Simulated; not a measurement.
# As2CaZn2, r2SCAN: a self-consistent calculation at fixed positions

Program: an electronic-structure code (development build), plane waves with its own PAW datasets. The cell is a known structure type with other elements put in, at an estimated volume, with no exact symmetry. It was generated, and needn't be a real material.

## Input

Lengths are in Å, energies in eV and positions fractional. Keys for the starting density, mixing and convergence are left out.

```yaml
crystal:
  lattice:
    - [4.20248666, -0.01663911, 0.02799093]
    - [-2.11565311, 3.61604113, -0.01121169]
    - [0.04714415, 0.00541331, 7.05445425]
  atoms:
    - { symbol: As, position: [0.307723, 0.659676, 0.246684] }
    - { symbol: As, position: [0.629932, 0.304477, 0.720593] }
    - { symbol: Ca, position: [0.013769, 0.972559, 0.995549] }
    - { symbol: Zn, position: [0.343754, 0.676491, 0.623714] }
    - { symbol: Zn, position: [0.612666, 0.283189, 0.343477] }
kpoints:
  mp_grid: { grid: [5, 5, 3], shift: [0.0, 0.5, 0.5] }
magnetization:
  spin_polarized: false
scf:
  occupations: { method: fermi_dirac }
  lower_state_search: "off"
hamiltonian:
  pseudopotentials: { kind: paw }
  xc: r2scan
basis:
  ecutwfc: 500
```

## Result

- Free energy: -18205.9513 eV per cell, -3641.1903 eV per atom (its zero depends on the PAW datasets)
- Energy extrapolated to zero smearing: -18205.9512 eV per cell
- Valence electrons: 64
- k-points at the start of the run: 38
- Spin: not polarised

Electrons near each atom are the smooth valence density's integral over a sphere (radii in Å: As 1.40, Ca 1.40, Zn 1.40). The spheres may overlap, only waves up to 11 Å⁻¹ are summed, and the values aren't ionic charges.

| Atom | Electrons |
|---|---|
| As 1 | 14.32 |
| As 2 | 14.29 |
| Ca 3 | 8.41 |
| Zn 4 | 11.30 |
| Zn 5 | 11.31 |

Long-wave Fourier components of the smooth valence density, as the integral over the cell of the density times exp(-iG·r), in electrons:

| h k l | d, Å | Re | Im |
|---|---|---|---|
| 0 0 1 | 7.054 | -7.63 | -1.42 |
| 1 -1 0 | 3.644 | -14.8 | -2.77 |
| 1 0 0 | 3.619 | -17.5 | -4.59 |
| 0 1 0 | 3.608 | -9.58 | -0.77 |
| 0 0 2 | 3.527 | -18.7 | -4.88 |
| 1 -1 1 | 3.252 | 18.1 | 1.42 |
| 1 0 1 | 3.236 | 6.60 | -1.23 |
| 1 -1 -1 | 3.223 | 5.74 | -2.95 |
| 0 1 1 | 3.214 | 16.2 | 3.32 |
| 0 1 -1 | 3.210 | 3.95 | 1.06 |
| 1 0 -1 | 3.204 | 21.8 | 0.96 |
| 1 -1 2 | 2.548 | 25.5 | 4.13 |
| 1 0 2 | 2.541 | 6.92 | 1.34 |
| 0 1 2 | 2.524 | 23.7 | 7.59 |

This state isn't known to be the ground state.
